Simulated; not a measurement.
# Gd2Cu2Ga6, a composed functional: a self-consistent calculation at fixed positions

Program: an electronic-structure code (development build), plane waves with its own PAW datasets. The cell is a crystal's, with a point defect. It was generated, and needn't be a real material.

## Input

Lengths are in Å, energies in eV and positions fractional. Keys for the starting density, mixing and convergence are left out.

```yaml
crystal:
  lattice:
    - [-0.181773, 7.84303, -0.131077]
    - [3.943504, -0.090887, 0.113793]
    - [1.780819, 1.999109, -5.080912]
  atoms:
    - { symbol: Gd, position: [0.036234, 0.080145, 0.766322] }
    - { symbol: Gd, position: [0.530834, 0.048779, 0.826509] }
    - { symbol: Cu, position: [0.281589, 0.53621, 0.958526] }
    - { symbol: Ga, position: [0.756595, 0.490985, 0.956356] }
    - { symbol: Ga, position: [0.41582, 0.385349, 0.290554] }
    - { symbol: Cu, position: [0.916973, 0.344738, 0.280266] }
    - { symbol: Ga, position: [0.180713, 0.926433, 0.227966] }
    - { symbol: Ga, position: [0.726486, 0.866114, 0.268106] }
    - { symbol: Ga, position: [0.387689, 0.697292, 0.504652] }
    - { symbol: Ga, position: [0.859589, 0.737373, 0.534117] }
kpoints:
  mp_grid: { grid: [3, 5, 4], shift: [0.5, 0.5, 0.0] }
magnetization:
  spin_polarized: false
scf:
  occupations: { method: gaussian, width: 0.1534 }
  lower_state_search: "off"
hamiltonian:
  pseudopotentials: { kind: paw }
  xc: { exchange: { pbe: 0.26, slater: 0.74 }, correlation: lda }
basis:
  ecutwfc: 420
```

## Result

- Free energy: -53963.5667 eV per cell, -5396.3567 eV per atom (its zero depends on the PAW datasets)
- Energy extrapolated to zero smearing: -53963.1047 eV per cell
- Valence electrons: 152
- k-points at the start of the run: 31
- Spin: not polarised

Electrons near each atom are the smooth valence density's integral over a sphere (radii in Å: Gd 1.40, Cu 1.40, Ga 1.40). The spheres may overlap, only waves up to 11 Å⁻¹ are summed, and the values aren't ionic charges.

| Atom | Electrons |
|---|---|
| Gd 1 | 16.03 |
| Gd 2 | 16.07 |
| Cu 3 | 18.99 |
| Ga 4 | 12.66 |
| Ga 5 | 12.80 |
| Cu 6 | 18.88 |
| Ga 7 | 12.37 |
| Ga 8 | 12.65 |
| Ga 9 | 12.92 |
| Ga 10 | 12.98 |

Long-wave Fourier components of the smooth valence density, as its integral over the cell times exp(-iG·r), in electrons:

| h k l | d, Å | Re | Im |
|---|---|---|---|
| 1 0 0 | 7.237 | 3.86 | -0.77 |
| 1 0 1 | 5.214 | -1.70 | -14.9 |
| 0 0 1 | 5.097 | 7.64 | -12.5 |
| 0 1 0 | 3.743 | -7.68 | 5.31 |
| 2 0 1 | 3.695 | -2.99 | -3.51 |
| 2 0 0 | 3.619 | -5.83 | 28.6 |
| 0 1 1 | 3.604 | -11.3 | -0.36 |
| 1 0 -1 | 3.572 | -9.25 | -2.02 |
| 1 -1 0 | 3.568 | 3.52 | 12.7 |
| 1 1 1 | 3.387 | -2.79 | 3.04 |
| 1 1 0 | 3.125 | 6.63 | -3.91 |
| 1 -1 -1 | 3.087 | -9.37 | -0.50 |
| 2 -1 0 | 2.841 | 21.1 | -9.96 |
| 1 -1 1 | 2.783 | -7.61 | 0.47 |

This state isn't known to be the ground state.
